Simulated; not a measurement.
# Sb6Au2, r2SCAN: a self-consistent calculation at fixed positions

Program: an electronic-structure code (development build), plane waves with its own PAW datasets. The cell is strained, with displaced atoms. It was generated, and needn't be a real material.

## Input

Lengths are in Å, energies in eV and positions fractional. Keys for the starting density, mixing and convergence are left out.

```yaml
crystal:
  lattice:
    - [-6.1492, -0.032574, 6.13383]
    - [3.138633, -3.102527, 3.147235]
    - [3.117068, 3.026822, 3.093096]
  atoms:
    - { symbol: Sb, position: [0.230857, 0.683279, 0.78206] }
    - { symbol: Sb, position: [0.740618, 0.224444, 0.187133] }
    - { symbol: Sb, position: [0.999954, 0.487678, 0.436867] }
    - { symbol: Sb, position: [0.490781, 0.012194, 0.964089] }
    - { symbol: Sb, position: [0.214556, 0.224381, 0.208859] }
    - { symbol: Sb, position: [0.781072, 0.778046, 0.77822] }
    - { symbol: Au, position: [0.993859, 0.992578, 0.951597] }
    - { symbol: Au, position: [0.462976, 0.448327, 0.529657] }
kpoints:
  mp_grid: { grid: [2, 4, 4], shift: [0.0, 0.0, 0.0] }
magnetization:
  spin_polarized: false
scf:
  occupations: { method: gaussian, width: 0.0972 }
  lower_state_search: "off"
hamiltonian:
  pseudopotentials: { kind: paw }
  xc: r2scan
basis:
  ecutwfc: 500
```

## Result

- Free energy: -65320.1344 eV per cell, -8165.0168 eV per atom (its zero depends on the PAW datasets)
- Energy extrapolated to zero smearing: -65320.1238 eV per cell
- Valence electrons: 128
- k-points at the start of the run: 20
- Spin: not polarised

Electrons near each atom are the smooth valence density's integral over a sphere (radii in Å: Sb 1.40, Au 1.40). The spheres may overlap, only waves up to 11 Å⁻¹ are summed, and the values aren't ionic charges.

| Atom | Electrons |
|---|---|
| Sb 1 | 13.02 |
| Sb 2 | 12.95 |
| Sb 3 | 12.96 |
| Sb 4 | 13.00 |
| Sb 5 | 13.10 |
| Sb 6 | 13.04 |
| Au 7 | 17.88 |
| Au 8 | 17.73 |

Long-wave Fourier components of the smooth valence density, as its integral over the cell times exp(-iG·r), in electrons:

| h k l | d, Å | Re | Im |
|---|---|---|---|
| 1 0 0 | 8.685 | 7.05 | -4.08 |
| 0 1 0 | 5.077 | 1.85 | -7.14 |
| 0 0 1 | 4.995 | 12.3 | 6.60 |
| 0 1 1 | 4.418 | 8.55 | 4.95 |
| 1 1 0 | 4.392 | 4.75 | 16.7 |
| 1 -1 0 | 4.374 | 7.97 | 2.80 |
| 1 0 -1 | 4.345 | 7.78 | 7.96 |
| 2 0 0 | 4.343 | 7.91 | 4.58 |
| 1 0 1 | 4.316 | 8.60 | 1.07 |
| 1 -1 -1 | 3.942 | -2.04 | -8.37 |
| 1 1 1 | 3.933 | -10.4 | 3.72 |
| 2 1 0 | 3.308 | -3.61 | -6.36 |
| 2 -1 0 | 3.292 | 5.92 | 1.19 |
| 2 0 -1 | 3.290 | 0.05 | -8.57 |

This state isn't known to be the ground state.
